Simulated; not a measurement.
# Sr4O6Ge2, PBE: a self-consistent calculation at fixed positions

Program: an electronic-structure code (development build), plane waves with its own PAW datasets. The cell is a known structure type with other elements put in, then strained and with its atoms displaced. It was generated, and needn't be a real material.

## Input

Lengths are in Å, energies in eV and positions fractional. Keys for the starting density, mixing and convergence are left out.

```yaml
crystal:
  lattice:
    - [-0.031991, 6.774132, 0.043993]
    - [5.863112, -3.414938, -0.048047]
    - [0.023626, -0.034762, -5.35785]
  atoms:
    - { symbol: Sr, position: [0.507475, 0.340978, 0.988984] }
    - { symbol: Sr, position: [0.487199, 0.653978, 0.515391] }
    - { symbol: Sr, position: [0.172016, 0.66469, 0.996231] }
    - { symbol: Sr, position: [0.834294, 0.332191, 0.512685] }
    - { symbol: O, position: [0.105087, 0.993165, 0.107452] }
    - { symbol: O, position: [0.891389, 0.99683, 0.60805] }
    - { symbol: O, position: [0.430627, 0.27693, 0.530017] }
    - { symbol: O, position: [0.572445, 0.734829, 0.018996] }
    - { symbol: O, position: [0.1614, 0.732095, 0.532529] }
    - { symbol: O, position: [0.839201, 0.265403, 0.020998] }
    - { symbol: Ge, position: [0.166284, 0.996905, 0.463162] }
    - { symbol: Ge, position: [0.829025, 0.997092, 0.970146] }
kpoints:
  mp_grid: { grid: [3, 3, 4], shift: [0.5, 0.5, 0.5] }
magnetization:
  spin_polarized: false
scf:
  occupations: { method: fermi_dirac }
  lower_state_search: "off"
hamiltonian:
  pseudopotentials: { kind: paw }
  xc: pbe
basis:
  ecutwfc: 420
```

## Result

- Free energy: -26176.7611 eV per cell, -2181.3968 eV per atom (its zero depends on the PAW datasets)
- Energy extrapolated to zero smearing: -26176.6313 eV per cell
- Valence electrons: 104
- k-points at the start of the run: 18
- Spin: not polarised

Electrons near each atom are the smooth valence density's integral over a sphere (radii in Å: Sr 1.40, O 0.95, Ge 1.40). The spheres may overlap, only waves up to 11 Å⁻¹ are summed, and the values aren't ionic charges.

| Atom | Electrons |
|---|---|
| Sr 1 | 8.14 |
| Sr 2 | 8.16 |
| Sr 3 | 8.15 |
| Sr 4 | 8.13 |
| O 5 | 5.66 |
| O 6 | 5.64 |
| O 7 | 5.68 |
| O 8 | 5.73 |
| O 9 | 5.70 |
| O 10 | 5.69 |
| Ge 11 | 13.79 |
| Ge 12 | 13.99 |

Long-wave Fourier components of the smooth valence density, as its integral over the cell times exp(-iG·r), in electrons:

| h k l | d, Å | Re | Im |
|---|---|---|---|
| 1 -1 0 | 5.885 | 9.08 | 0.52 |
| 0 1 0 | 5.847 | 16.8 | 0.63 |
| 1 0 0 | 5.837 | 8.79 | -0.08 |
| 0 0 1 | 5.357 | 0.25 | 2.32 |
| 1 -1 -1 | 3.993 | 5.94 | 16.5 |
| 0 1 1 | 3.967 | 0.68 | -1.06 |
| 1 0 -1 | 3.960 | 5.76 | 17.9 |
| 1 0 1 | 3.934 | -6.39 | 15.6 |
| 0 1 -1 | 3.933 | 0.48 | 2.00 |
| 1 -1 1 | 3.931 | -6.28 | 15.8 |
| 1 -2 0 | 3.392 | 31.7 | -0.38 |
| 2 -1 0 | 3.387 | -34.9 | 0.00 |
| 1 1 0 | 3.365 | 34.1 | 1.01 |
| 2 -2 0 | 2.943 | -1.60 | -0.83 |

This state isn't known to be the ground state.
